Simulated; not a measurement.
# O6RuBa2Ge, a composed functional: a self-consistent calculation at fixed positions

Program: an electronic-structure code (development build), plane waves with its own PAW datasets. The cell is a known structure type with other elements put in, at an estimated volume. It was generated, and needn't be a real material.

## Input

Lengths are in Å, energies in eV and positions fractional. Keys for the starting density, mixing and convergence are left out.

```yaml
crystal:
  lattice:
    - [0.0, 4.098545, 4.098545]
    - [4.098545, 0.0, 4.098545]
    - [4.098545, 4.098545, 0.0]
  atoms:
    - { symbol: O, position: [0.7656, 0.2344, 0.2344] }
    - { symbol: O, position: [0.2344, 0.7656, 0.2344] }
    - { symbol: O, position: [0.2344, 0.7656, 0.7656] }
    - { symbol: O, position: [0.7656, 0.2344, 0.7656] }
    - { symbol: O, position: [0.2344, 0.2344, 0.7656] }
    - { symbol: O, position: [0.7656, 0.7656, 0.2344] }
    - { symbol: Ru, position: [0.0, 0.0, 0.0] }
    - { symbol: Ba, position: [0.25, 0.25, 0.25] }
    - { symbol: Ba, position: [0.75, 0.75, 0.75] }
    - { symbol: Ge, position: [0.5, 0.5, 0.5] }
kpoints:
  mp_grid: { grid: [4, 4, 4], shift: [0.0, 0.0, 0.0] }
magnetization:
  spin_polarized: false
scf:
  occupations: { method: fermi_dirac }
  lower_state_search: "off"
hamiltonian:
  pseudopotentials: { kind: paw }
  xc: { exchange: r2scan, correlation: pbesol }
basis:
  ecutwfc: 500
```

## Result

- Free energy: -25579.0192 eV per cell, -2557.9019 eV per atom (its zero depends on the PAW datasets)
- Energy extrapolated to zero smearing: -25578.8639 eV per cell
- Valence electrons: 86
- k-points at the start of the run: 8
- Spin: not polarised

Electrons near each atom are the smooth valence density's integral over a sphere (radii in Å: O 0.95, Ru 1.40, Ba 1.40, Ge 1.40). The spheres may overlap, only waves up to 11 Å⁻¹ are summed, and the values aren't ionic charges.

| Atom | Electrons |
|---|---|
| O 1 | 5.71 |
| O 2 | 5.71 |
| O 3 | 5.71 |
| O 4 | 5.71 |
| O 5 | 5.71 |
| O 6 | 5.71 |
| Ru 7 | 16.13 |
| Ba 8 | 7.37 |
| Ba 9 | 7.37 |
| Ge 10 | 12.75 |

Long-wave Fourier components of the smooth valence density, as its integral over the cell times exp(-iG·r), in electrons:

| h k l | d, Å | Re | Im |
|---|---|---|---|
| 0 0 1 | 4.733 | 4.20 | 0.00 |
| 0 1 0 | 4.733 | 4.20 | 0.00 |
| 1 0 0 | 4.733 | 4.20 | 0.00 |
| 1 1 1 | 4.733 | 4.20 | 0.00 |
| 0 1 1 | 4.098 | 22.5 | 0.00 |
| 1 0 1 | 4.098 | 22.5 | 0.00 |
| 1 1 0 | 4.098 | 22.5 | 0.00 |
| 0 1 -1 | 2.898 | 16.3 | 0.00 |
| 1 0 -1 | 2.898 | 16.3 | 0.00 |
| 1 1 2 | 2.898 | 16.3 | 0.00 |
| 1 2 1 | 2.898 | 16.3 | 0.00 |
| 1 -1 0 | 2.898 | 16.3 | 0.00 |
| 2 1 1 | 2.898 | 16.3 | 0.00 |
| 1 1 -1 | 2.471 | -1.50 | 0.00 |

This state isn't known to be the ground state.
